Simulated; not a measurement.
# Cu4S2O10, a composed functional: a self-consistent calculation at fixed positions

Program: an electronic-structure code (development build), plane waves with its own PAW datasets. The cell is a slab in vacuum. It was generated, and needn't be a real material.

## Input

Lengths are in Å, energies in eV and positions fractional. Keys for the starting density, mixing and convergence are left out.

```yaml
crystal:
  lattice:
    - [5.6788, 0.0, 0.0]
    - [2.084886, -5.22994, 0.0]
    - [0.0, 0.0, 22.50908516]
  atoms:
    - { symbol: Cu, position: [0.269749, 0.761741, 0.53258105] }
    - { symbol: Cu, position: [0.788686, 0.259301, 0.5325968] }
    - { symbol: Cu, position: [0.249966, 0.2376, 0.47292838] }
    - { symbol: Cu, position: [0.317185, 0.283202, 0.59546776] }
    - { symbol: S, position: [0.734904, 0.731335, 0.44316264] }
    - { symbol: S, position: [0.815614, 0.794423, 0.6223747] }
    - { symbol: O, position: [0.880935, 0.875149, 0.46955671] }
    - { symbol: O, position: [0.661157, 0.654308, 0.59599228] }
    - { symbol: O, position: [0.357193, 0.359596, 0.40384065] }
    - { symbol: O, position: [0.746051, 0.742189, 0.3776253] }
    - { symbol: O, position: [0.427948, 0.399738, 0.52640879] }
    - { symbol: O, position: [0.123026, 0.128458, 0.5404193] }
    - { symbol: O, position: [0.461243, 0.827224, 0.46246758] }
    - { symbol: O, position: [0.692894, 0.075, 0.60551498] }
    - { symbol: O, position: [0.079612, 0.694977, 0.60692692] }
    - { symbol: O, position: [0.849259, 0.458461, 0.45962932] }
kpoints:
  mp_grid: { grid: [4, 4, 1], shift: [0.0, 0.0, 0.0] }
magnetization:
  spin_polarized: false
scf:
  occupations: { method: gaussian, width: 0.0105 }
  lower_state_search: "off"
hamiltonian:
  pseudopotentials: { kind: paw }
  xc: { exchange: { rpw86: 0.7, b88: 0.3 }, correlation: pbesol }
efield:
  axis: 3
  dipole_correction: true
basis:
  ecutwfc: 420
```

## Result

- Free energy: -34157.3215 eV per cell, -2134.8326 eV per atom (its zero depends on the PAW datasets)
- Energy extrapolated to zero smearing: -34157.3210 eV per cell
- Valence electrons: 148
- k-points at the start of the run: 10
- Spin: not polarised

Electrons near each atom are the smooth valence density's integral over a sphere (radii in Å: Cu 1.40, S 1.32, O 0.95). The spheres may overlap, only waves up to 11 Å⁻¹ are summed, and the values aren't ionic charges.

| Atom | Electrons |
|---|---|
| Cu 1 | 18.81 |
| Cu 2 | 19.07 |
| Cu 3 | 18.93 |
| Cu 4 | 18.67 |
| S 5 | 9.96 |
| S 6 | 8.75 |
| O 7 | 5.90 |
| O 8 | 5.85 |
| O 9 | 5.26 |
| O 10 | 5.80 |
| O 11 | 5.67 |
| O 12 | 5.75 |
| O 13 | 5.90 |
| O 14 | 5.89 |
| O 15 | 5.99 |
| O 16 | 5.94 |

Long-wave Fourier components of the smooth valence density, as its integral over the cell times exp(-iG·r), in electrons:

| h k l | d, Å | Re | Im |
|---|---|---|---|
| 0 0 1 | 22.509 | -133 | 18.7 |
| 0 0 2 | 11.255 | 96.0 | -30.2 |
| 0 0 3 | 7.503 | -50.9 | 30.9 |
| 0 0 4 | 5.627 | 14.1 | -21.9 |
| 1 0 0 | 5.275 | -6.38 | -15.7 |
| 0 1 0 | 5.230 | -4.57 | -16.8 |
| 1 0 1 | 5.136 | 9.95 | 16.1 |
| 1 0 -1 | 5.136 | 0.46 | 16.6 |
| 0 1 1 | 5.094 | 9.00 | 18.5 |
| 0 1 -1 | 5.094 | -1.62 | 16.0 |
| 1 0 2 | 4.777 | -9.95 | -16.3 |
| 1 0 -2 | 4.777 | 6.00 | -18.0 |
| 0 1 2 | 4.743 | -10.3 | -19.2 |
| 0 1 -2 | 4.743 | 7.76 | -16.0 |

This state isn't known to be the ground state.
